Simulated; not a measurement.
# Gd4In4Pd8, PBE: a self-consistent calculation at fixed positions

Program: an electronic-structure code (development build), plane waves with its own PAW datasets. The cell is strained, with displaced atoms. It was generated, and needn't be a real material.

## Input

Lengths are in Å, energies in eV and positions fractional. Keys for the starting density, mixing and convergence are left out.

```yaml
crystal:
  lattice:
    - [-3.423483, 6.729281, 3.486614]
    - [3.325911, -3.44599, 7.038354]
    - [3.510886, 3.452866, -0.089049]
  atoms:
    - { symbol: Gd, position: [0.255849, 0.376016, 0.853674] }
    - { symbol: Gd, position: [0.242884, 0.856369, 0.395055] }
    - { symbol: Gd, position: [0.756556, 0.114235, 0.607331] }
    - { symbol: Gd, position: [0.748581, 0.61674, 0.123607] }
    - { symbol: In, position: [0.006597, 0.995197, 0.995511] }
    - { symbol: In, position: [0.992611, 0.507691, 0.49591] }
    - { symbol: In, position: [0.494932, 0.742634, 0.752284] }
    - { symbol: In, position: [0.517209, 0.242821, 0.200224] }
    - { symbol: Pd, position: [0.115549, 0.190335, 0.451423] }
    - { symbol: Pd, position: [0.108583, 0.698562, 0.963145] }
    - { symbol: Pd, position: [0.641911, 0.941138, 0.177914] }
    - { symbol: Pd, position: [0.616036, 0.426233, 0.690255] }
    - { symbol: Pd, position: [0.38576, 0.561283, 0.334217] }
    - { symbol: Pd, position: [0.390096, 0.067326, 0.818988] }
    - { symbol: Pd, position: [0.872862, 0.307684, 0.07106] }
    - { symbol: Pd, position: [0.874706, 0.819317, 0.541885] }
kpoints:
  mp_grid: { grid: [3, 2, 4], shift: [0.5, 0.5, 0.5] }
magnetization:
  spin_polarized: false
scf:
  occupations: { method: fermi_dirac }
  lower_state_search: "off"
hamiltonian:
  pseudopotentials: { kind: paw }
  xc: pbe
basis:
  ecutwfc: 420
```

## Result

- Free energy: -115485.9424 eV per cell, -7217.8714 eV per atom (its zero depends on the PAW datasets)
- Energy extrapolated to zero smearing: -115484.1514 eV per cell
- Valence electrons: 268
- k-points at the start of the run: 12
- Spin: not polarised

Electrons near each atom are the smooth valence density's integral over a sphere (radii in Å: Gd 1.40, In 1.40, Pd 1.40). The spheres may overlap, only waves up to 11 Å⁻¹ are summed, and the values aren't ionic charges.

| Atom | Electrons |
|---|---|
| Gd 1 | 15.87 |
| Gd 2 | 15.87 |
| Gd 3 | 15.94 |
| Gd 4 | 15.90 |
| In 5 | 11.48 |
| In 6 | 11.45 |
| In 7 | 11.45 |
| In 8 | 11.49 |
| Pd 9 | 17.19 |
| Pd 10 | 17.27 |
| Pd 11 | 17.22 |
| Pd 12 | 17.24 |
| Pd 13 | 17.25 |
| Pd 14 | 17.22 |
| Pd 15 | 17.23 |
| Pd 16 | 17.26 |

Long-wave Fourier components of the smooth valence density, as its integral over the cell times exp(-iG·r), in electrons:

| h k l | d, Å | Re | Im |
|---|---|---|---|
| 0 1 0 | 8.426 | 1.01 | 0.26 |
| 1 0 0 | 7.935 | 1.20 | 5.70 |
| 1 -1 0 | 6.234 | 1.14 | -0.70 |
| 1 1 0 | 5.407 | 6.49 | 6.97 |
| 0 0 1 | 4.747 | -1.14 | -0.49 |
| 1 0 1 | 4.656 | 3.50 | -2.78 |
| 0 2 0 | 4.213 | -2.65 | 0.17 |
| 1 -1 1 | 4.192 | -2.91 | -5.58 |
| 0 1 1 | 4.168 | 6.20 | -2.15 |
| 0 1 -1 | 4.103 | -15.7 | -3.71 |
| 2 0 0 | 3.968 | -7.15 | -0.27 |
| 1 1 1 | 3.967 | -16.4 | -0.75 |
| 1 -2 0 | 3.960 | -17.8 | 3.77 |
| 2 -1 0 | 3.803 | -2.00 | -1.60 |

This state isn't known to be the ground state.
